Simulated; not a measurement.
# Ti2Ni2O6, PBE with on-site exact exchange: a self-consistent calculation at fixed positions

Program: an electronic-structure code (development build), plane waves with its own PAW datasets. The cell is a known structure type with other elements put in, at an estimated volume. It was generated, and needn't be a real material.

## Input

Lengths are in Å, energies in eV and positions fractional. Keys for the starting density, mixing and convergence are left out.

```yaml
crystal:
  lattice:
    - [-3.41692132, 2.43413116, 2.44275407]
    - [0.0, -2.43413116, 2.44275407]
    - [-3.41692132, -2.43413116, -2.44275407]
  atoms:
    - { symbol: Ti, position: [0.0, 0.0, 0.0], spin: -1.0 }
    - { symbol: Ti, position: [0.5, 0.0, 0.5], spin: -1.0 }
    - { symbol: Ni, position: [0.0085, 0.517, 0.4915], spin: 2.0 }
    - { symbol: Ni, position: [0.5085, 0.517, 0.9915], spin: 2.0 }
    - { symbol: O, position: [0.2445, 0.489, 0.7555] }
    - { symbol: O, position: [0.7445, 0.489, 0.2555] }
    - { symbol: O, position: [0.002265, 0.99233, 0.497735] }
    - { symbol: O, position: [0.502265, 0.99233, 0.997735] }
    - { symbol: O, position: [0.246165, 0.50453, 0.253835] }
    - { symbol: O, position: [0.746165, 0.50453, 0.753835] }
kpoints:
  mp_grid: { grid: [4, 5, 4], shift: [0.0, 0.0, 0.0] }
magnetization:
  spin_polarized: true
scf:
  occupations: { method: cold, width: 0.073 }
hamiltonian:
  pseudopotentials: { kind: paw }
  xc: pbe
  hubbard:
    projectors: all-electron-ortho-atomic
    sites:
      - { species: Ni, l: d, exx: { coeff: 0.29 } }
      - { species: Ti, l: d, exx: { coeff: 0.17 } }
basis:
  ecutwfc: 420
```

## Result

- Free energy: -20044.8539 eV per cell, -2004.4854 eV per atom (its zero depends on the PAW datasets)
- Energy extrapolated to zero smearing: -20044.8543 eV per cell
- Valence electrons: 96
- k-points at the start of the run: 27
- Spin: collinear
- Total spin moment of the cell: about -0.5 μB

Electrons near each atom are the smooth valence density's integral over a sphere (radii in Å: Ti 1.40, Ni 1.38, O 0.95). The spheres may overlap, only waves up to 11 Å⁻¹ are summed, and the values aren't ionic charges. The spin moments are the program's own, from other spheres that don't overlap.

| Atom | Electrons | Spin moment, μB |
|---|---|---|
| Ti 1 | 10.52 | -0.95 |
| Ti 2 | 10.52 | -0.95 |
| Ni 3 | 21.61 | 0.87 |
| Ni 4 | 21.61 | 0.87 |
| O 5 | 5.95 | -0.02 |
| O 6 | 5.95 | -0.02 |
| O 7 | 5.96 | 0.00 |
| O 8 | 5.96 | 0.00 |
| O 9 | 5.96 | -0.01 |
| O 10 | 5.96 | -0.01 |

Long-wave Fourier components of the smooth valence density, as the integral over the cell of the density times exp(-iG·r), in electrons:

| h k l | d, Å | Re | Im |
|---|---|---|---|
| 0 1 0 | 3.449 | -22.0 | 3.09 |
| 1 0 -1 | 3.449 | -22.0 | 3.09 |
| 1 0 1 | 3.417 | -22.3 | 0.00 |
| 1 1 -1 | 2.443 | 27.8 | -4.34 |
| 1 -1 -1 | 2.434 | 28.4 | 0.00 |
| 1 1 1 | 2.427 | 27.9 | -3.69 |
| 1 -1 1 | 2.427 | 27.9 | 3.69 |
| 2 0 0 | 2.427 | 27.9 | -3.69 |
| 0 0 2 | 2.427 | 27.9 | 3.69 |
| 2 1 0 | 1.987 | 7.48 | 5.51 |
| 0 1 -2 | 1.987 | 7.48 | 5.51 |
| 0 1 2 | 1.982 | 6.99 | 0.00 |
| 2 -1 0 | 1.982 | 6.99 | 0.00 |
| 0 2 0 | 1.724 | 40.3 | -2.99 |

This state isn't known to be the ground state.
